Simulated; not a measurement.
# O6Cl6Te, r2SCAN: a self-consistent calculation at fixed positions

Program: an electronic-structure code (development build), plane waves with its own PAW datasets. The cell is a known structure type with other elements put in, then strained and with its atoms displaced. It was generated, and needn't be a real material.

## Input

Lengths are in Å, energies in eV and positions fractional. Keys for the starting density, mixing and convergence are left out.

```yaml
crystal:
  lattice:
    - [4.646069, 2.672859, 3.060614]
    - [-4.656023, 2.648774, 3.097256]
    - [-0.025835, -5.290803, 3.051608]
  atoms:
    - { symbol: O, position: [0.27869, 0.941332, 0.087248] }
    - { symbol: O, position: [0.114224, 0.301294, 0.945545] }
    - { symbol: O, position: [0.945346, 0.100214, 0.279768] }
    - { symbol: O, position: [0.70659, 0.027669, 0.870477] }
    - { symbol: O, position: [0.894318, 0.715574, 0.046077] }
    - { symbol: O, position: [0.062024, 0.869387, 0.724285] }
    - { symbol: Cl, position: [0.149664, 0.282415, 0.568765] }
    - { symbol: Cl, position: [0.584028, 0.128624, 0.273836] }
    - { symbol: Cl, position: [0.279861, 0.545284, 0.156325] }
    - { symbol: Cl, position: [0.821347, 0.711306, 0.420305] }
    - { symbol: Cl, position: [0.435756, 0.847705, 0.727776] }
    - { symbol: Cl, position: [0.699848, 0.412084, 0.844207] }
    - { symbol: Te, position: [0.993901, 0.998957, 0.993973] }
kpoints:
  mp_grid: { grid: [3, 3, 3], shift: [0.5, 0.5, 0.5] }
magnetization:
  spin_polarized: false
scf:
  occupations: { method: fermi_dirac }
  lower_state_search: "off"
hamiltonian:
  pseudopotentials: { kind: paw }
  xc: r2scan
basis:
  ecutwfc: 500
```

## Result

- Free energy: -16884.1232 eV per cell, -1298.7787 eV per atom (its zero depends on the PAW datasets)
- Energy extrapolated to zero smearing: -16883.9806 eV per cell
- Valence electrons: 94
- k-points at the start of the run: 14
- Spin: not polarised

Electrons near each atom are the smooth valence density's integral over a sphere (radii in Å: O 0.95, Cl 1.28, Te 1.40). The spheres may overlap, only waves up to 11 Å⁻¹ are summed, and the values aren't ionic charges.

| Atom | Electrons |
|---|---|
| O 1 | 5.59 |
| O 2 | 5.53 |
| O 3 | 5.60 |
| O 4 | 5.64 |
| O 5 | 5.58 |
| O 6 | 5.57 |
| Cl 7 | 5.91 |
| Cl 8 | 5.90 |
| Cl 9 | 5.96 |
| Cl 10 | 5.88 |
| Cl 11 | 5.97 |
| Cl 12 | 5.89 |
| Te 13 | 15.70 |

Long-wave Fourier components of the smooth valence density, as its integral over the cell times exp(-iG·r), in electrons:

| h k l | d, Å | Re | Im |
|---|---|---|---|
| 0 1 0 | 6.075 | 23.5 | 1.17 |
| 1 0 0 | 6.050 | 22.5 | 0.99 |
| 0 0 1 | 5.998 | 24.8 | 1.57 |
| 1 -1 0 | 4.651 | 12.5 | 1.85 |
| 1 0 -1 | 4.616 | 11.6 | -0.56 |
| 0 1 -1 | 4.595 | 13.5 | 0.00 |
| 0 1 1 | 4.002 | 9.26 | 1.53 |
| 1 1 0 | 3.997 | 7.69 | 2.06 |
| 1 0 1 | 3.975 | 10.5 | -1.57 |
| 1 -1 -1 | 3.692 | 3.36 | 0.30 |
| 1 -1 1 | 3.659 | 5.93 | -1.97 |
| 1 1 -1 | 3.659 | 5.08 | 1.00 |
| 1 1 1 | 3.070 | 15.5 | 1.83 |
| 0 2 0 | 3.037 | 7.44 | 3.50 |

This state isn't known to be the ground state.
